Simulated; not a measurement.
# Pt4Na2, PBE: a self-consistent calculation at fixed positions

Program: an electronic-structure code (development build), plane waves with its own PAW datasets. The cell is disordered. It was generated, and needn't be a real material.

## Input

Lengths are in Å, energies in eV and positions fractional. Keys for the starting density, mixing and convergence are left out.

```yaml
crystal:
  lattice:
    - [5.035294, -0.652668, 0.63365]
    - [0.34485, 4.706545, -0.063457]
    - [0.064435, -0.32563, 4.74293]
  atoms:
    - { symbol: Pt, position: [0.354889, 0.054743, 0.567863] }
    - { symbol: Pt, position: [0.305636, 0.875433, 0.056914] }
    - { symbol: Pt, position: [0.55107, 0.341563, 0.152719] }
    - { symbol: Pt, position: [0.773921, 0.88886, 0.253049] }
    - { symbol: Na, position: [0.04949, 0.38506, 0.178068] }
    - { symbol: Na, position: [0.814838, 0.630078, 0.725615] }
kpoints:
  mp_grid: { grid: [4, 4, 4], shift: [0.0, 0.5, 0.5] }
magnetization:
  spin_polarized: false
scf:
  occupations: { method: fermi_dirac }
  lower_state_search: "off"
hamiltonian:
  pseudopotentials: { kind: paw }
  xc: pbe
basis:
  ecutwfc: 420
```

## Result

- Free energy: -53063.1530 eV per cell, -8843.8588 eV per atom (its zero depends on the PAW datasets)
- Energy extrapolated to zero smearing: -53063.0906 eV per cell
- Valence electrons: 90
- k-points at the start of the run: 32
- Spin: not polarised

Electrons near each atom are the smooth valence density's integral over a sphere (radii in Å: Pt 1.40, Na 1.40). The spheres may overlap, only waves up to 11 Å⁻¹ are summed, and the values aren't ionic charges.

| Atom | Electrons |
|---|---|
| Pt 1 | 17.04 |
| Pt 2 | 17.13 |
| Pt 3 | 17.12 |
| Pt 4 | 17.07 |
| Na 5 | 8.79 |
| Na 6 | 8.49 |

Long-wave Fourier components of the smooth valence density, as its integral over the cell times exp(-iG·r), in electrons:

| h k l | d, Å | Re | Im |
|---|---|---|---|
| 1 0 0 | 5.057 | -15.6 | -1.50 |
| 0 1 0 | 4.699 | 16.0 | 3.04 |
| 0 0 1 | 4.691 | 10.6 | -24.7 |
| 1 0 1 | 3.711 | 6.10 | 1.02 |
| 1 -1 0 | 3.524 | -3.28 | -21.2 |
| 0 1 -1 | 3.449 | -2.77 | 4.99 |
| 1 1 0 | 3.366 | -14.7 | -4.64 |
| 1 0 -1 | 3.219 | -7.30 | -4.18 |
| 0 1 1 | 3.205 | -12.6 | 0.66 |
| 1 -1 1 | 3.052 | 5.74 | -0.42 |
| 1 1 1 | 2.791 | 27.2 | -7.78 |
| 1 1 -1 | 2.682 | 1.91 | 5.62 |
| 1 -1 -1 | 2.630 | -17.4 | 4.18 |
| 2 0 0 | 2.529 | -9.90 | 12.7 |

This state isn't known to be the ground state.
